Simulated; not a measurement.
# Ba2WO6Fe, PBE: a self-consistent calculation at fixed positions

Program: an electronic-structure code (development build), plane waves with its own PAW datasets. The cell is strained, with displaced atoms. It was generated, and needn't be a real material.

## Input

Lengths are in Å, energies in eV and positions fractional. Keys for the starting density, mixing and convergence are left out.

```yaml
crystal:
  lattice:
    - [-0.079907, 4.060101, 4.069799]
    - [4.165903, -0.02505, 4.014942]
    - [4.041432, 3.880773, 0.099421]
  atoms:
    - { symbol: Ba, position: [0.24999, 0.251671, 0.248499] }
    - { symbol: Ba, position: [0.744804, 0.741674, 0.757047] }
    - { symbol: W, position: [0.01194, 0.992648, 0.998263] }
    - { symbol: O, position: [0.766801, 0.231486, 0.232752] }
    - { symbol: O, position: [0.239854, 0.762951, 0.228704] }
    - { symbol: O, position: [0.226038, 0.762837, 0.771386] }
    - { symbol: O, position: [0.769189, 0.231661, 0.764899] }
    - { symbol: O, position: [0.233764, 0.237151, 0.764623] }
    - { symbol: O, position: [0.769765, 0.767683, 0.232475] }
    - { symbol: Fe, position: [0.502253, 0.501979, 0.496053] }
kpoints:
  mp_grid: { grid: [4, 4, 4], shift: [0.0, 0.0, 0.0] }
magnetization:
  spin_polarized: false
scf:
  occupations: { method: cold, width: 0.0128 }
  lower_state_search: "off"
hamiltonian:
  pseudopotentials: { kind: paw }
  xc: pbe
basis:
  ecutwfc: 420
```

## Result

- Free energy: -30175.9325 eV per cell, -3017.5932 eV per atom (its zero depends on the PAW datasets)
- Energy extrapolated to zero smearing: -30175.9325 eV per cell
- Valence electrons: 86
- k-points at the start of the run: 36
- Spin: not polarised

Electrons near each atom are the smooth valence density's integral over a sphere (radii in Å: Ba 1.40, W 1.40, O 0.95, Fe 1.40). The spheres may overlap, only waves up to 11 Å⁻¹ are summed, and the values aren't ionic charges.

| Atom | Electrons |
|---|---|
| Ba 1 | 7.42 |
| Ba 2 | 7.42 |
| W 3 | 13.99 |
| O 4 | 5.71 |
| O 5 | 5.80 |
| O 6 | 5.75 |
| O 7 | 5.74 |
| O 8 | 5.77 |
| O 9 | 5.77 |
| Fe 10 | 15.48 |

Long-wave Fourier components of the smooth valence density, as its integral over the cell times exp(-iG·r), in electrons:

| h k l | d, Å | Re | Im |
|---|---|---|---|
| 1 0 0 | 4.783 | 0.01 | -0.53 |
| 0 1 0 | 4.692 | -0.65 | 0.61 |
| 1 1 1 | 4.661 | 0.14 | -0.12 |
| 0 0 1 | 4.506 | 0.42 | -0.21 |
| 0 1 1 | 4.139 | 22.3 | 0.94 |
| 1 1 0 | 3.990 | 22.2 | -0.44 |
| 1 0 1 | 3.977 | 22.2 | -0.28 |
| 1 -1 0 | 2.943 | 16.3 | -0.51 |
| 1 2 1 | 2.891 | 15.9 | 0.41 |
| 2 1 1 | 2.873 | 15.8 | 0.27 |
| 1 0 -1 | 2.855 | 15.7 | -1.36 |
| 1 1 2 | 2.798 | 15.3 | -0.21 |
| 0 1 -1 | 2.763 | 14.9 | 0.54 |
| 1 -1 -1 | 2.515 | -5.62 | -0.60 |

This state isn't known to be the ground state.
